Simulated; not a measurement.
# Te2Rh2, r2SCAN with spin-orbit coupling: a self-consistent calculation at fixed positions

Program: an electronic-structure code (development build), plane waves with its own PAW datasets. The cell is strained, with displaced atoms. It was generated, and needn't be a real material.

## Input

Lengths are in Å, energies in eV and positions fractional. Keys for the starting density, mixing and convergence are left out.

```yaml
crystal:
  lattice:
    - [1.970934, 3.445147, 0.011302]
    - [-1.900811, 3.404661, -0.03383]
    - [0.064023, -0.018451, 5.803058]
  atoms:
    - { symbol: Te, position: [0.312178, 0.378213, 0.223119] }
    - { symbol: Te, position: [0.629032, 0.686803, 0.735458] }
    - { symbol: Rh, position: [0.882782, 0.007172, 0.940279], spin: 1, spin_axis: [0.01103, -0.00318, 0.99993] }
    - { symbol: Rh, position: [0.930968, 0.061333, 0.524463], spin: -1, spin_axis: [0.01103, -0.00318, 0.99993] }
kpoints:
  mp_grid: { grid: [5, 5, 3], shift: [0.5, 0.5, 0.0] }
magnetization:
  noncollinear: true
  spin_orbit: true
scf:
  occupations: { method: gaussian, width: 0.0523 }
hamiltonian:
  pseudopotentials: { kind: paw_fr }
  xc: r2scan
basis:
  ecutwfc: 500
```

## Result

- Free energy: -26783.2826 eV per cell, -6695.8207 eV per atom (its zero depends on the PAW datasets)
- Energy extrapolated to zero smearing: -26783.2809 eV per cell
- Valence electrons: 66
- k-points at the start of the run: 75
- Spin: spinor wavefunctions, with every site's spin moment under 0.01 μB

Electrons near each atom are the smooth valence density's integral over a sphere (radii in Å: Te 1.40, Rh 1.40). The spheres may overlap, only waves up to 11 Å⁻¹ are summed, and the values aren't ionic charges.

| Atom | Electrons |
|---|---|
| Te 1 | 14.21 |
| Te 2 | 14.58 |
| Rh 3 | 16.81 |
| Rh 4 | 16.62 |

Long-wave Fourier components of the smooth valence density, as its integral over the cell times exp(-iG·r), in electrons:

| h k l | d, Å | Re | Im |
|---|---|---|---|
| 0 0 1 | 5.802 | 0.17 | 7.86 |
| 1 1 0 | 3.424 | 13.0 | 8.37 |
| 1 0 0 | 3.400 | 8.38 | 10.9 |
| 0 1 0 | 3.340 | 11.2 | -2.61 |
| 1 1 -1 | 2.958 | -17.4 | 3.76 |
| 1 0 1 | 2.955 | -20.7 | 1.73 |
| 1 1 1 | 2.940 | 11.1 | 12.3 |
| 0 1 -1 | 2.924 | 13.2 | -6.71 |
| 1 0 -1 | 2.912 | 16.0 | -1.31 |
| 0 0 2 | 2.901 | 0.12 | -0.71 |
| 0 1 1 | 2.866 | -14.2 | 9.90 |
| 1 0 2 | 2.225 | 14.2 | 11.6 |
| 1 1 -2 | 2.221 | 19.2 | 1.17 |
| 0 1 -2 | 2.216 | 20.8 | -9.98 |

This state isn't known to be the ground state.
